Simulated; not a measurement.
# LuBi2O4Br, PBE: a self-consistent calculation at fixed positions

Program: an electronic-structure code (development build), plane waves with its own PAW datasets. The cell is strained, with displaced atoms. It was generated, and needn't be a real material.

## Input

Lengths are in Å, energies in eV and positions fractional. Keys for the starting density, mixing and convergence are left out.

```yaml
crystal:
  lattice:
    - [3.820232, 0.002328, 0.134382]
    - [0.002328, 3.8903, -0.017295]
    - [0.31909, -0.041068, 9.045712]
  atoms:
    - { symbol: Lu, position: [0.990212, 0.99443, 0.000356] }
    - { symbol: Bi, position: [0.521446, 0.502296, 0.719194] }
    - { symbol: Bi, position: [0.503178, 0.522814, 0.267617] }
    - { symbol: O, position: [0.516523, 0.010321, 0.851892] }
    - { symbol: O, position: [0.997988, 0.506245, 0.850325] }
    - { symbol: O, position: [0.501409, 0.998023, 0.147819] }
    - { symbol: O, position: [0.99879, 0.495043, 0.151386] }
    - { symbol: Br, position: [0.988603, 0.004702, 0.495808] }
kpoints:
  mp_grid: { grid: [5, 5, 2], shift: [0.0, 0.0, 0.5] }
magnetization:
  spin_polarized: false
scf:
  occupations: { method: fermi_dirac, width: 0.0241 }
  lower_state_search: "off"
hamiltonian:
  pseudopotentials: { kind: paw }
  xc: pbe
basis:
  ecutwfc: 420
```

## Result

- Free energy: -44583.7883 eV per cell, -5572.9735 eV per atom (its zero depends on the PAW datasets)
- Energy extrapolated to zero smearing: -44583.7883 eV per cell
- Valence electrons: 86
- k-points at the start of the run: 25
- Spin: not polarised

Electrons near each atom are the smooth valence density's integral over a sphere (radii in Å: Lu 1.40, Bi 1.40, O 0.95, Br 1.40). The spheres may overlap, only waves up to 11 Å⁻¹ are summed, and the values aren't ionic charges.

| Atom | Electrons |
|---|---|
| Lu 1 | 22.95 |
| Bi 2 | 12.71 |
| Bi 3 | 12.83 |
| O 4 | 5.68 |
| O 5 | 5.69 |
| O 6 | 5.73 |
| O 7 | 5.73 |
| Br 8 | 6.10 |

Long-wave Fourier components of the smooth valence density, as its integral over the cell times exp(-iG·r), in electrons:

| h k l | d, Å | Re | Im |
|---|---|---|---|
| 0 0 1 | 9.029 | 27.0 | -0.41 |
| 0 0 2 | 4.514 | -1.57 | -1.46 |
| 0 1 0 | 3.890 | 4.26 | 1.86 |
| 1 0 0 | 3.813 | 4.25 | 3.63 |
| 1 0 1 | 3.605 | 16.4 | 1.07 |
| 0 1 -1 | 3.584 | 16.9 | 0.54 |
| 0 1 1 | 3.561 | 19.2 | 0.39 |
| 1 0 -1 | 3.427 | 19.0 | 0.97 |
| 1 0 2 | 3.020 | 34.7 | 1.31 |
| 0 0 3 | 3.010 | 4.12 | 0.65 |
| 0 1 -2 | 2.960 | 34.9 | -1.84 |
| 0 1 2 | 2.934 | 34.3 | 0.65 |
| 1 0 -2 | 2.817 | 32.7 | -1.23 |
| 1 1 0 | 2.725 | 15.5 | 0.14 |

This state isn't known to be the ground state.
